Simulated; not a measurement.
# Ba2BiSbO6, a composed functional: a self-consistent calculation at fixed positions

Program: an electronic-structure code (development build), plane waves with its own PAW datasets. The cell is a known structure type with other elements put in, at an estimated volume, with no exact symmetry. It was generated, and needn't be a real material.

## Input

Lengths are in Å, energies in eV and positions fractional. Keys for the starting density, mixing and convergence are left out.

```yaml
crystal:
  lattice:
    - [0.0954133, 5.83578406, -0.09672573]
    - [2.93845401, -2.93841697, 4.31749843]
    - [3.37448162, 3.03460911, -4.53660594]
  atoms:
    - { symbol: Ba, position: [0.259759, 0.757075, 0.249112] }
    - { symbol: Ba, position: [0.766399, 0.225659, 0.728637] }
    - { symbol: Bi, position: [0.033023, 0.017362, 0.968387] }
    - { symbol: Sb, position: [0.511846, 0.528691, 0.512944] }
    - { symbol: O, position: [0.286729, 0.337267, 0.803139] }
    - { symbol: O, position: [0.729266, 0.667887, 0.216226] }
    - { symbol: O, position: [0.228595, 0.248428, 0.304361] }
    - { symbol: O, position: [0.3339, 0.769849, 0.686242] }
    - { symbol: O, position: [0.791725, 0.773126, 0.704624] }
    - { symbol: O, position: [0.688424, 0.2422, 0.273345] }
kpoints:
  mp_grid: { grid: [4, 4, 4], shift: [0.0, 0.0, 0.0] }
magnetization:
  spin_polarized: false
scf:
  occupations: { method: tetrahedron }
  lower_state_search: "off"
hamiltonian:
  pseudopotentials: { kind: paw }
  xc: { exchange: { rpw86: 0.68, rpbe: 0.32 }, correlation: pbe }
basis:
  ecutwfc: 420
```

## Result

- Free energy: -34397.4455 eV per cell, -3439.7446 eV per atom (its zero depends on the PAW datasets)
- Valence electrons: 86
- k-points at the start of the run: 36
- Spin: not polarised

Electrons near each atom are the smooth valence density's integral over a sphere (radii in Å: Ba 1.40, Bi 1.40, Sb 1.40, O 0.95). The spheres may overlap, only waves up to 11 Å⁻¹ are summed, and the values aren't ionic charges.

| Atom | Electrons |
|---|---|
| Ba 1 | 7.36 |
| Ba 2 | 7.38 |
| Bi 3 | 12.72 |
| Sb 4 | 13.94 |
| O 5 | 5.68 |
| O 6 | 5.66 |
| O 7 | 5.63 |
| O 8 | 5.85 |
| O 9 | 5.71 |
| O 10 | 5.67 |

Long-wave Fourier components of the smooth valence density, as the integral over the cell of the density times exp(-iG·r), in electrons:

| h k l | d, Å | Re | Im |
|---|---|---|---|
| 0 0 1 | 5.295 | -4.87 | 2.51 |
| 0 1 0 | 4.941 | -2.85 | 0.88 |
| 1 -1 1 | 4.920 | -5.20 | 0.83 |
| 1 0 0 | 4.783 | -5.00 | -1.07 |
| 0 1 -1 | 4.369 | 19.0 | -6.57 |
| 1 0 1 | 4.344 | 19.5 | -1.14 |
| 1 -1 0 | 4.217 | 20.8 | 1.63 |
| 1 -1 2 | 3.199 | 16.3 | 5.86 |
| 0 1 1 | 3.149 | 12.3 | -1.12 |
| 1 0 -1 | 3.075 | 15.4 | -3.18 |
| 1 -2 1 | 2.994 | 15.1 | 2.31 |
| 1 1 0 | 2.974 | 14.7 | -4.01 |
| 2 -1 1 | 2.916 | 14.8 | -2.89 |
| 1 0 2 | 2.736 | 8.08 | 1.73 |

This state isn't known to be the ground state.
